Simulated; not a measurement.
# Cu4O2Cl3, a composed functional: a self-consistent calculation at fixed positions

Program: an electronic-structure code (development build), plane waves with its own PAW datasets. The cell is a crystal's, with a point defect. It was generated, and needn't be a real material.

## Input

Lengths are in Å, energies in eV and positions fractional. Keys for the starting density, mixing and convergence are left out.

```yaml
crystal:
  lattice:
    - [0.031438, 4.862141, 3.582743]
    - [-0.042965, -4.775713, 3.471516]
    - [4.923694, -0.005641, -3.534621]
  atoms:
    - { symbol: Cu, position: [0.001649, 0.981876, 0.980178] }
    - { symbol: Cu, position: [0.483233, 0.988199, 0.49784] }
    - { symbol: Cu, position: [0.494014, 0.006702, 0.981776] }
    - { symbol: Cu, position: [0.523298, 0.512316, 0.524386] }
    - { symbol: O, position: [0.364779, 0.120183, 0.255847] }
    - { symbol: O, position: [0.654302, 0.893788, 0.762796] }
    - { symbol: Cl, position: [0.65915, 0.41411, 0.833101] }
    - { symbol: Cl, position: [0.929784, 0.193398, 0.378838] }
    - { symbol: Cl, position: [0.311475, 0.560069, 0.155401] }
kpoints:
  mp_grid: { grid: [2, 3, 2], shift: [0, 0, 0] }
magnetization:
  spin_polarized: false
scf:
  occupations: { method: gaussian, width: 0.1431 }
hamiltonian:
  pseudopotentials: { kind: paw }
  xc:
    exchange: hjs_pbesol
    correlation: pbesol
    exx: { coeff: 0.201, omega: 0.163 }
basis:
  ecutwfc: 420
```

## Result

The hybrid ran on the mesh above. Its free energy and density were then corrected to a 4×4×4 mesh, by adding the change that a PBEsol run showed between the two meshes.

- Free energy: -30705.0025 eV per cell, -3411.6669 eV per atom (its zero depends on the PAW datasets)
- Valence electrons: 109
- k-points at the start of the run: 8
- Spin: not polarised

Electrons near each atom are the smooth valence density's integral over a sphere (radii in Å: Cu 1.40, O 0.95, Cl 1.28). The spheres may overlap, only waves up to 11 Å⁻¹ are summed, and the values aren't ionic charges.

| Atom | Electrons |
|---|---|
| Cu 1 | 18.76 |
| Cu 2 | 18.92 |
| Cu 3 | 18.44 |
| Cu 4 | 18.95 |
| O 5 | 5.64 |
| O 6 | 5.69 |
| Cl 7 | 6.31 |
| Cl 8 | 6.18 |
| Cl 9 | 6.20 |

Long-wave Fourier components of the smooth valence density, as its integral over the cell times exp(-iG·r), in electrons:

| h k l | d, Å | Re | Im |
|---|---|---|---|
| 1 0 0 | 4.982 | -40.2 | 2.20 |
| 1 0 -1 | 4.954 | 42.3 | 2.73 |
| 0 0 1 | 4.918 | 2.03 | 2.69 |
| 0 1 -1 | 4.909 | 33.8 | 2.25 |
| 0 1 0 | 4.860 | 34.1 | -2.58 |
| 1 -1 0 | 4.817 | 0.18 | 0.33 |
| 1 1 -1 | 3.526 | 0.84 | 9.21 |
| 1 -1 1 | 3.468 | 1.37 | -0.63 |
| 1 -1 -1 | 3.415 | -0.33 | -6.92 |
| 2 0 -1 | 2.878 | -17.6 | -4.29 |
| 1 1 -2 | 2.870 | 0.92 | -2.66 |
| 1 1 0 | 2.861 | -1.09 | -4.64 |
| 1 0 1 | 2.857 | 13.2 | -6.15 |
| 0 1 -2 | 2.847 | 19.0 | -10.0 |

This state isn't known to be the ground state.
